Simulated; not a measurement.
# Ce2K2Tl8, r2SCAN +U: a self-consistent calculation at fixed positions

Program: an electronic-structure code (development build), plane waves with its own PAW datasets. The cell is a known structure type with other elements put in, at an estimated volume. It was generated, and needn't be a real material.

## Input

Lengths are in Å, energies in eV and positions fractional. Keys for the starting density, mixing and convergence are left out.

```yaml
crystal:
  lattice:
    - [-1.753668, 0.0, 7.988772]
    - [6.729175, 0.0, 0.0]
    - [2.487754, 6.855484, 3.994386]
  atoms:
    - { symbol: Ce, position: [0.0005, 0.7505, 0.999] }
    - { symbol: Ce, position: [0.9995, 0.2495, 0.001] }
    - { symbol: K, position: [0.63496, 0.88496, 0.73008] }
    - { symbol: K, position: [0.36504, 0.11504, 0.26992] }
    - { symbol: Tl, position: [0.22967, 0.51395, 0.1299] }
    - { symbol: Tl, position: [0.64043, 0.85615, 0.1299] }
    - { symbol: Tl, position: [0.77033, 0.48605, 0.8701] }
    - { symbol: Tl, position: [0.35957, 0.14385, 0.8701] }
    - { symbol: Tl, position: [0.28874, 0.70252, 0.65296] }
    - { symbol: Tl, position: [0.0583, 0.14452, 0.65296] }
    - { symbol: Tl, position: [0.71126, 0.29748, 0.34704] }
    - { symbol: Tl, position: [0.9417, 0.85548, 0.34704] }
kpoints:
  mp_grid: { grid: [3, 3, 3], shift: [0.0, 0.0, 0.0] }
magnetization:
  spin_polarized: false
scf:
  occupations: { method: fermi_dirac }
hamiltonian:
  pseudopotentials: { kind: paw }
  xc: r2scan
  hubbard:
    projectors: all-electron-ortho-atomic
    sites: [{ species: Ce, l: f, u: 5.18, j: 0.45 }]
basis:
  ecutwfc: 500
```

## Result

- Free energy: -107926.3654 eV per cell, -8993.8638 eV per atom (its zero depends on the PAW datasets)
- Energy extrapolated to zero smearing: -107926.1682 eV per cell
- Valence electrons: 146
- k-points at the start of the run: 14 (the crystal's symmetry wasn't imposed)
- Spin: not polarised

Electrons near each atom are the smooth valence density's integral over a sphere (radii in Å: Ce 1.40, K 1.40, Tl 1.40). The spheres may overlap, only waves up to 11 Å⁻¹ are summed, and the values aren't ionic charges.

| Atom | Electrons |
|---|---|
| Ce 1 | 9.51 |
| Ce 2 | 9.51 |
| K 3 | 7.94 |
| K 4 | 7.94 |
| Tl 5 | 11.35 |
| Tl 6 | 11.35 |
| Tl 7 | 11.35 |
| Tl 8 | 11.35 |
| Tl 9 | 11.33 |
| Tl 10 | 11.34 |
| Tl 11 | 11.33 |
| Tl 12 | 11.34 |

Eigenvalues of the Hubbard occupation matrices (for one spin):

- Ce 1 4f: 0.01 0.01 0.01 0.01 0.02 0.02 0.33
- Ce 2 4f: 0.01 0.01 0.01 0.01 0.02 0.02 0.33

Long-wave Fourier components of the smooth valence density, as its integral over the cell times exp(-iG·r), in electrons:

| h k l | d, Å | Re | Im |
|---|---|---|---|
| 1 0 0 | 6.903 | 13.4 | 0.00 |
| 1 0 1 | 6.903 | 13.4 | 0.00 |
| 0 0 1 | 6.856 | 22.6 | 0.00 |
| 0 1 1 | 5.927 | -9.95 | 0.00 |
| 0 1 0 | 5.927 | 9.95 | 0.00 |
| 1 -1 -1 | 4.388 | 1.83 | 0.00 |
| 1 -1 1 | 4.388 | -1.82 | 0.00 |
| 2 0 1 | 3.994 | -0.05 | 0.00 |
| 1 0 2 | 3.967 | -6.10 | 0.00 |
| 1 0 -1 | 3.967 | -6.11 | 0.00 |
| 1 1 2 | 3.828 | 7.55 | 0.00 |
| 1 1 0 | 3.828 | -7.56 | 0.00 |
| 0 1 2 | 3.752 | 9.18 | 0.00 |
| 0 1 -1 | 3.752 | -9.19 | 0.00 |

This state isn't known to be the ground state.
